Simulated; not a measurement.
# Mn2V2O7, r2SCAN: a self-consistent calculation at fixed positions

Program: an electronic-structure code (development build), plane waves with its own PAW datasets. The cell matches entry 9009314 of the Crystallography Open Database, at 0.965 times its volume per atom.

## Input

Lengths are in Å, energies in eV and positions fractional. Keys for the starting density, mixing and convergence are left out.

```yaml
crystal:
  lattice:
    - [3.31972286, 4.30788266, 0.0]
    - [3.31972286, -4.30788266, 0.0]
    - [1.15389396, 0.0, -4.76961021]
  atoms:
    - { symbol: Mn, position: [0.311, 0.689, 0.5] }
    - { symbol: Mn, position: [0.689, 0.311, 0.5] }
    - { symbol: V, position: [0.239, 0.239, 0.097] }
    - { symbol: V, position: [0.761, 0.761, 0.903] }
    - { symbol: O, position: [0.0, 0.0, 0.0] }
    - { symbol: O, position: [0.41, 0.41, 0.781] }
    - { symbol: O, position: [0.59, 0.59, 0.219] }
    - { symbol: O, position: [0.392, 0.07, 0.286] }
    - { symbol: O, position: [0.93, 0.608, 0.714] }
    - { symbol: O, position: [0.608, 0.93, 0.714] }
    - { symbol: O, position: [0.07, 0.392, 0.286] }
kpoints:
  mp_grid: { grid: [4, 4, 4], shift: [0.5, 0.5, 0.0] }
magnetization:
  spin_polarized: false
scf:
  occupations: { method: cold, width: 0.202 }
  lower_state_search: "off"
hamiltonian:
  pseudopotentials: { kind: paw }
  xc: r2scan
basis:
  ecutwfc: 500
```

## Result

- Free energy: -17622.5381 eV per cell, -1602.0489 eV per atom (its zero depends on the PAW datasets)
- Energy extrapolated to zero smearing: -17622.5457 eV per cell
- Valence electrons: 98
- k-points at the start of the run: 22
- Spin: not polarised

Electrons near each atom are the smooth valence density's integral over a sphere (radii in Å: Mn 1.40, V 1.40, O 0.95). The spheres may overlap, only waves up to 11 Å⁻¹ are summed, and the values aren't ionic charges.

| Atom | Electrons |
|---|---|
| Mn 1 | 14.22 |
| Mn 2 | 14.22 |
| V 3 | 15.02 |
| V 4 | 15.02 |
| O 5 | 5.80 |
| O 6 | 5.79 |
| O 7 | 5.79 |
| O 8 | 5.78 |
| O 9 | 5.78 |
| O 10 | 5.78 |
| O 11 | 5.78 |

Long-wave Fourier components of the smooth valence density, as its integral over the cell times exp(-iG·r), in electrons:

| h k l | d, Å | Re | Im |
|---|---|---|---|
| 0 1 0 | 5.165 | -10.5 | 0.00 |
| 1 0 0 | 5.165 | -10.5 | 0.00 |
| 0 0 1 | 4.770 | -5.46 | 0.00 |
| 1 -1 0 | 4.308 | 8.97 | 0.00 |
| 0 1 1 | 3.888 | -2.94 | 0.00 |
| 1 0 1 | 3.888 | -2.94 | 0.00 |
| 1 1 0 | 3.227 | -5.04 | 0.00 |
| 0 1 -1 | 3.215 | 26.2 | 0.00 |
| 1 0 -1 | 3.215 | 26.2 | 0.00 |
| 1 -1 1 | 3.197 | 37.5 | 0.00 |
| 1 -1 -1 | 3.197 | 37.5 | 0.00 |
| 1 1 1 | 3.023 | -38.3 | 0.00 |
| 2 -1 0 | 2.624 | 13.6 | 0.00 |
| 1 -2 0 | 2.624 | 13.6 | 0.00 |

This state isn't known to be the ground state.
